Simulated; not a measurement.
# IrO3, r2SCAN: a self-consistent calculation at fixed positions

Program: an electronic-structure code (development build), plane waves with its own PAW datasets. The system is an isolated atom, molecule or cluster in a periodic box.

## Input

Lengths are in Å, energies in eV and positions fractional. Keys for the starting density, mixing and convergence are left out.

```yaml
crystal:
  lattice:
    - [11.321921, 0.0, 0.0]
    - [0.0, 10.407571, 0.0]
    - [0.0, 0.0, 11.726504]
  atoms:
    - { symbol: Ir, position: [0.557012138, 0.442212197, 0.479840101] }
    - { symbol: O, position: [0.611459484, 0.491139185, 0.624864723] }
    - { symbol: O, position: [0.576064552, 0.577324503, 0.375135277] }
    - { symbol: O, position: [0.388540516, 0.422675497, 0.497445835] }
kpoints:
  mp_grid: { grid: [1, 1, 1], shift: [0.0, 0.0, 0.0] }
magnetization:
  spin_polarized: false
scf:
  occupations: { method: cold, width: 0.0158 }
  lower_state_search: "off"
hamiltonian:
  pseudopotentials: { kind: paw }
  xc: r2scan
basis:
  ecutwfc: 500
```

## Result

- Free energy: -13643.4629 eV per cell, -3410.8657 eV per atom (its zero depends on the PAW datasets)
- Energy extrapolated to zero smearing: -13643.4603 eV per cell
- Valence electrons: 35
- k-points at the start of the run: 1
- Spin: not polarised

Electrons near each atom are the smooth valence density's integral over a sphere (radii in Å: Ir 1.40, O 0.95). The spheres may overlap, only waves up to 11 Å⁻¹ are summed, and the values aren't ionic charges.

| Atom | Electrons |
|---|---|
| Ir 1 | 16.00 |
| O 2 | 5.43 |
| O 3 | 5.43 |
| O 4 | 5.39 |

Long-wave Fourier components of the smooth valence density, as its integral over the cell times exp(-iG·r), in electrons:

| h k l | d, Å | Re | Im |
|---|---|---|---|
| 0 0 1 | 11.726 | -30.3 | -2.09 |
| 1 0 0 | 11.322 | -29.3 | 8.27 |
| 0 1 0 | 10.408 | -31.2 | -5.87 |
| 1 0 1 | 8.145 | 25.3 | -3.68 |
| 1 0 -1 | 8.145 | 25.6 | -8.43 |
| 0 1 1 | 7.784 | 28.3 | 7.68 |
| 0 1 -1 | 7.784 | 25.5 | 4.94 |
| 1 1 0 | 7.662 | 25.2 | -2.81 |
| 1 -1 0 | 7.662 | 27.1 | -12.6 |
| 1 1 1 | 6.414 | -22.8 | -0.56 |
| 1 1 -1 | 6.414 | -21.2 | 1.30 |
| 1 -1 1 | 6.414 | -21.7 | 8.41 |
| 1 -1 -1 | 6.414 | -24.9 | 13.5 |
| 0 0 2 | 5.863 | 19.3 | 3.71 |

This state isn't known to be the ground state.
